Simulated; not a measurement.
# BiS4Cd, a composed functional: a self-consistent calculation at fixed positions

Program: an electronic-structure code (development build), plane waves with its own PAW datasets. The cell is a known structure type with other elements put in, at an estimated volume, with no exact symmetry. It was generated, and needn't be a real material.

## Input

Lengths are in Å, energies in eV and positions fractional. Keys for the starting density, mixing and convergence are left out.

```yaml
crystal:
  lattice:
    - [-0.01914575, -0.06319169, 4.31642841]
    - [5.81692886, -5.83349693, 2.21660318]
    - [5.81639088, 5.8138122, -2.26736332]
  atoms:
    - { symbol: Bi, position: [0.105903, 0.014557, 0.996908] }
    - { symbol: S, position: [0.416637, 0.025461, 0.321298] }
    - { symbol: S, position: [0.563149, 0.275067, 0.996171] }
    - { symbol: S, position: [0.132649, 0.003818, 0.703227] }
    - { symbol: S, position: [0.830013, 0.710318, 0.028401] }
    - { symbol: Cd, position: [0.664127, 0.463261, 0.478297] }
kpoints:
  mp_grid: { grid: [5, 3, 3], shift: [0.0, 0.0, 0.5] }
magnetization:
  spin_polarized: false
scf:
  occupations: { method: gaussian, width: 0.0271 }
  lower_state_search: "off"
hamiltonian:
  pseudopotentials: { kind: paw }
  xc: { exchange: b88, correlation: lda }
basis:
  ecutwfc: 420
```

## Result

- Free energy: -24551.8906 eV per cell, -4091.9818 eV per atom (its zero depends on the PAW datasets)
- Energy extrapolated to zero smearing: -24551.8866 eV per cell
- Valence electrons: 59
- k-points at the start of the run: 23
- Spin: not polarised

Electrons near each atom are the smooth valence density's integral over a sphere (radii in Å: Bi 1.40, S 1.32, Cd 1.40). The spheres may overlap, only waves up to 11 Å⁻¹ are summed, and the values aren't ionic charges.

| Atom | Electrons |
|---|---|
| Bi 1 | 12.59 |
| S 2 | 4.90 |
| S 3 | 4.95 |
| S 4 | 4.99 |
| S 5 | 4.86 |
| Cd 6 | 18.49 |

Long-wave Fourier components of the smooth valence density, as its integral over the cell times exp(-iG·r), in electrons:

| h k l | d, Å | Re | Im |
|---|---|---|---|
| 0 1 0 | 8.222 | 3.67 | -6.57 |
| 0 0 1 | 8.192 | 1.69 | -2.81 |
| 0 1 1 | 5.816 | 23.4 | 6.14 |
| 0 1 -1 | 5.790 | 23.7 | 0.01 |
| 0 2 0 | 4.111 | 24.4 | 3.19 |
| 0 0 2 | 4.096 | 27.0 | 4.39 |
| 1 1 -1 | 4.082 | -4.62 | 4.97 |
| 1 0 -1 | 4.057 | 11.4 | -19.4 |
| 1 1 0 | 4.034 | 15.5 | -18.2 |
| 1 0 0 | 4.005 | -2.61 | 7.42 |
| 0 2 1 | 3.681 | -13.0 | -9.28 |
| 0 1 2 | 3.673 | -8.60 | -6.62 |
| 0 2 -1 | 3.668 | -12.6 | -7.58 |
| 0 1 -2 | 3.660 | -13.9 | -1.44 |

This state isn't known to be the ground state.
